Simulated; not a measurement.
# Cs3F6La, PBE: a self-consistent calculation at fixed positions

Program: an electronic-structure code (development build), plane waves with its own PAW datasets. The cell is a known structure type with other elements put in, then strained and with its atoms displaced. It was generated, and needn't be a real material.

## Input

Lengths are in Å, energies in eV and positions fractional. Keys for the starting density, mixing and convergence are left out.

```yaml
crystal:
  lattice:
    - [-0.00377, 4.804473, 4.677035]
    - [4.956291, -0.031343, 4.704609]
    - [4.9586, 4.834355, -0.033652]
  atoms:
    - { symbol: Cs, position: [0.267856, 0.262225, 0.226364] }
    - { symbol: Cs, position: [0.744312, 0.753041, 0.743704] }
    - { symbol: F, position: [0.778746, 0.266586, 0.200982] }
    - { symbol: F, position: [0.219063, 0.747087, 0.250387] }
    - { symbol: F, position: [0.210289, 0.785702, 0.778746] }
    - { symbol: F, position: [0.772464, 0.224229, 0.80814] }
    - { symbol: F, position: [0.24325, 0.216797, 0.760813] }
    - { symbol: F, position: [0.772838, 0.800896, 0.207448] }
    - { symbol: La, position: [0.022106, 0.969287, 0.007531] }
    - { symbol: Cs, position: [0.475485, 0.470276, 0.533863] }
kpoints:
  mp_grid: { grid: [3, 3, 3], shift: [0.0, 0.5, 0.0] }
magnetization:
  spin_polarized: false
scf:
  occupations: { method: fermi_dirac }
  lower_state_search: "off"
hamiltonian:
  pseudopotentials: { kind: paw }
  xc: pbe
basis:
  ecutwfc: 420
```

## Result

- Free energy: -28125.6100 eV per cell, -2812.5610 eV per atom (its zero depends on the PAW datasets)
- Energy extrapolated to zero smearing: -28125.6100 eV per cell
- Valence electrons: 80
- k-points at the start of the run: 14
- Spin: not polarised

Electrons near each atom are the smooth valence density's integral over a sphere (radii in Å: Cs 1.40, F 0.96, La 1.40). The spheres may overlap, only waves up to 11 Å⁻¹ are summed, and the values aren't ionic charges.

| Atom | Electrons |
|---|---|
| Cs 1 | 6.68 |
| Cs 2 | 6.68 |
| F 3 | 6.69 |
| F 4 | 6.75 |
| F 5 | 6.77 |
| F 6 | 6.73 |
| F 7 | 6.77 |
| F 8 | 6.79 |
| La 9 | 8.87 |
| Cs 10 | 6.84 |

Long-wave Fourier components of the smooth valence density, as its integral over the cell times exp(-iG·r), in electrons:

| h k l | d, Å | Re | Im |
|---|---|---|---|
| 0 0 1 | 5.604 | 10.1 | 0.99 |
| 0 1 0 | 5.601 | 6.25 | -0.02 |
| 1 0 0 | 5.556 | 6.84 | -1.82 |
| 1 1 1 | 5.551 | 9.45 | -1.13 |
| 0 1 1 | 4.959 | 15.2 | 0.94 |
| 1 0 1 | 4.835 | 15.5 | 1.58 |
| 1 1 0 | 4.707 | 15.0 | 4.26 |
| 1 -1 0 | 3.462 | 5.39 | -3.19 |
| 1 1 2 | 3.461 | 6.94 | 3.99 |
| 1 0 -1 | 3.416 | 5.74 | 4.42 |
| 1 2 1 | 3.412 | 5.72 | 5.41 |
| 0 1 -1 | 3.395 | 5.50 | -2.51 |
| 2 1 1 | 3.351 | 5.58 | 0.78 |
| 0 1 2 | 2.973 | -1.20 | 0.54 |

This state isn't known to be the ground state.
